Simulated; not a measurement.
# AlZr3, PBEsol with spin-orbit coupling: a self-consistent calculation at fixed positions

Program: an electronic-structure code (development build), plane waves with its own PAW datasets. The cell matches entry 1527791 of the Crystallography Open Database, at 1.020 times its volume per atom.

## Input

Lengths are in Å, energies in eV and positions fractional. Keys for the starting density, mixing and convergence are left out.

```yaml
crystal:
  lattice:
    - [4.42129729, 0.0, 0.0]
    - [0.0, 4.42129729, 0.0]
    - [0.0, 0.0, 4.42129729]
  atoms:
    - { symbol: Al, position: [0.0, 0.0, 0.0] }
    - { symbol: Zr, position: [0.0, 0.5, 0.5] }
    - { symbol: Zr, position: [0.5, 0.0, 0.5] }
    - { symbol: Zr, position: [0.5, 0.5, 0.0] }
kpoints:
  mp_grid: { grid: [4, 4, 4], shift: [0.5, 0.5, 0.5] }
magnetization:
  noncollinear: true
  spin_orbit: true
scf:
  occupations: { method: fermi_dirac, width: 0.0262 }
hamiltonian:
  pseudopotentials: { kind: paw_fr }
  xc: pbesol
basis:
  ecutwfc: 420
```

## Result

- Free energy: -12914.1615 eV per cell, -3228.5404 eV per atom (its zero depends on the PAW datasets)
- Energy extrapolated to zero smearing: -12914.1590 eV per cell
- Valence electrons: 39
- k-points at the start of the run: 4
- Spin: spinor wavefunctions, with every site's spin moment under 0.01 μB

Electrons near each atom are the smooth valence density's integral over a sphere (radii in Å: Al 1.40, Zr 1.40). The spheres may overlap, only waves up to 11 Å⁻¹ are summed, and the values aren't ionic charges.

| Atom | Electrons |
|---|---|
| Al 1 | 2.07 |
| Zr 2 | 10.08 |
| Zr 3 | 10.08 |
| Zr 4 | 10.08 |

Long-wave Fourier components of the smooth valence density, as its integral over the cell times exp(-iG·r), in electrons:

| h k l | d, Å | Re | Im |
|---|---|---|---|
| 0 0 1 | 4.421 | -6.98 | 0.00 |
| 0 1 0 | 4.421 | -6.98 | 0.00 |
| 1 0 0 | 4.421 | -6.98 | 0.00 |
| 0 1 1 | 3.126 | -5.52 | 0.00 |
| 0 1 -1 | 3.126 | -5.52 | 0.00 |
| 1 0 1 | 3.126 | -5.52 | 0.00 |
| 1 0 -1 | 3.126 | -5.52 | 0.00 |
| 1 1 0 | 3.126 | -5.52 | 0.00 |
| 1 -1 0 | 3.126 | -5.52 | 0.00 |
| 1 1 1 | 2.553 | 14.4 | 0.00 |
| 1 1 -1 | 2.553 | 14.4 | 0.00 |
| 1 -1 1 | 2.553 | 14.4 | 0.00 |
| 1 -1 -1 | 2.553 | 14.4 | 0.00 |
| 0 0 2 | 2.211 | 11.4 | 0.00 |

This state isn't known to be the ground state.
